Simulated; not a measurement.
# Os2Au4, a composed functional: a self-consistent calculation at fixed positions

Program: an electronic-structure code (development build), plane waves with its own PAW datasets. The cell is a known structure type with other elements put in, then strained and with its atoms displaced. It was generated, and needn't be a real material.

## Input

Lengths are in Å, energies in eV and positions fractional. Keys for the starting density, mixing and convergence are left out.

```yaml
crystal:
  lattice:
    - [-0.11507, 3.612102, 3.655692]
    - [3.389325, -0.017722, 3.558344]
    - [3.49973, 3.62516, -0.128127]
  atoms:
    - { symbol: Os, position: [0.988153, 0.995317, 0.005772] }
    - { symbol: Os, position: [0.233007, 0.264007, 0.262675] }
    - { symbol: Au, position: [0.633555, 0.631273, 0.628771] }
    - { symbol: Au, position: [0.116459, 0.618693, 0.620861] }
    - { symbol: Au, position: [0.622093, 0.643868, 0.129631] }
    - { symbol: Au, position: [0.629614, 0.132939, 0.601031] }
kpoints:
  mp_grid: { grid: [4, 5, 4], shift: [0.5, 0.0, 0.0] }
magnetization:
  spin_polarized: false
scf:
  occupations: { method: fermi_dirac }
  lower_state_search: "off"
hamiltonian:
  pseudopotentials: { kind: paw }
  xc: { exchange: r2scan, correlation: pbesol }
basis:
  ecutwfc: 500
```

## Result

- Free energy: -75522.4295 eV per cell, -12587.0716 eV per atom (its zero depends on the PAW datasets)
- Energy extrapolated to zero smearing: -75522.3148 eV per cell
- Valence electrons: 108
- k-points at the start of the run: 40
- Spin: not polarised

Electrons near each atom are the smooth valence density's integral over a sphere (radii in Å: Os 1.40, Au 1.40). The spheres may overlap, only waves up to 11 Å⁻¹ are summed, and the values aren't ionic charges.

| Atom | Electrons |
|---|---|
| Os 1 | 14.53 |
| Os 2 | 14.54 |
| Au 3 | 18.55 |
| Au 4 | 18.43 |
| Au 5 | 18.39 |
| Au 6 | 18.51 |

Long-wave Fourier components of the smooth valence density, as its integral over the cell times exp(-iG·r), in electrons:

| h k l | d, Å | Re | Im |
|---|---|---|---|
| 0 0 1 | 4.251 | -11.7 | 6.55 |
| 1 0 0 | 4.231 | -6.48 | 11.1 |
| 0 1 0 | 4.079 | -9.07 | 9.83 |
| 1 1 1 | 4.053 | -6.18 | -9.73 |
| 1 1 0 | 3.666 | -2.88 | 0.96 |
| 1 0 1 | 3.627 | -0.34 | 0.20 |
| 0 1 1 | 3.497 | 0.80 | 1.54 |
| 1 0 -1 | 2.614 | 15.1 | -0.61 |
| 0 1 -1 | 2.589 | 15.5 | 3.36 |
| 2 1 1 | 2.567 | 15.2 | 0.71 |
| 1 -1 0 | 2.520 | 14.5 | 2.63 |
| 1 1 2 | 2.515 | 14.5 | 5.72 |
| 1 2 1 | 2.454 | 13.8 | 0.08 |
| 1 1 -1 | 2.244 | 17.6 | -18.1 |

This state isn't known to be the ground state.
